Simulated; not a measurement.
# Dy2P2, r2SCAN: a self-consistent calculation at fixed positions

Program: an electronic-structure code (development build), plane waves with its own PAW datasets. The cell is a known structure type with other elements put in, at an estimated volume. It was generated, and needn't be a real material.

## Input

Lengths are in Å, energies in eV and positions fractional. Keys for the starting density, mixing and convergence are left out.

```yaml
crystal:
  lattice:
    - [2.84308192, 2.84308192, 0.0]
    - [-2.84308192, 2.84308192, 0.0]
    - [0.0, 0.0, 5.68616384]
  symmetry: { detect: false, time_reversal: true }
  atoms:
    - { symbol: Dy, position: [0.0, 0.0, 0.0], spin: 5.0 }
    - { symbol: Dy, position: [0.5, 0.5, 0.5], spin: 5.0 }
    - { symbol: P, position: [0.0, 0.0, 0.5] }
    - { symbol: P, position: [0.5, 0.5, 0.0] }
kpoints:
  mp_grid: { grid: [5, 5, 3], shift: [0.0, 0.0, 0.0] }
magnetization:
  spin_polarized: true
scf:
  occupations: { method: fermi_dirac }
hamiltonian:
  pseudopotentials: { kind: paw }
  xc: r2scan
basis:
  ecutwfc: 500
```

## Result

- Free energy: -22761.8140 eV per cell, -5690.4535 eV per atom (its zero depends on the PAW datasets)
- Energy extrapolated to zero smearing: -22761.7927 eV per cell
- Valence electrons: 50
- k-points at the start of the run: 38
- Spin: collinear
- Total spin moment of the cell: about 10.0 μB

Electrons near each atom are the smooth valence density's integral over a sphere (radii in Å: Dy 1.40, P 1.39). The spheres may overlap, only waves up to 11 Å⁻¹ are summed, and the values aren't ionic charges. The spin moments are the program's own, from other spheres that don't overlap.

| Atom | Electrons | Spin moment, μB |
|---|---|---|
| Dy 1 | 17.71 | 4.94 |
| Dy 2 | 17.71 | 4.94 |
| P 3 | 4.64 | -0.02 |
| P 4 | 4.64 | -0.02 |

Long-wave Fourier components of the smooth valence density, as its integral over the cell times exp(-iG·r), in electrons:

| h k l | d, Å | Re | Im |
|---|---|---|---|
| 0 1 1 | 3.283 | 22.1 | 0.00 |
| 0 1 -1 | 3.283 | 22.1 | 0.00 |
| 1 0 1 | 3.283 | 22.1 | 0.00 |
| 1 0 -1 | 3.283 | 22.1 | 0.00 |
| 0 0 2 | 2.843 | 27.3 | 0.00 |
| 1 1 0 | 2.843 | 27.3 | 0.00 |
| 1 -1 0 | 2.843 | 27.3 | 0.00 |
| 0 1 -2 | 2.321 | 0.03 | 0.00 |
| 1 0 -2 | 2.321 | -0.03 | 0.00 |
| 0 2 0 | 2.010 | 17.8 | 0.00 |
| 1 1 2 | 2.010 | 17.8 | 0.00 |
| 1 1 -2 | 2.010 | 17.8 | 0.00 |
| 1 -1 2 | 2.010 | 17.8 | 0.00 |
| 1 -1 -2 | 2.010 | 17.8 | 0.00 |

This state isn't known to be the ground state. An open f shell has many self-consistent states, and a run often ends in a higher one.
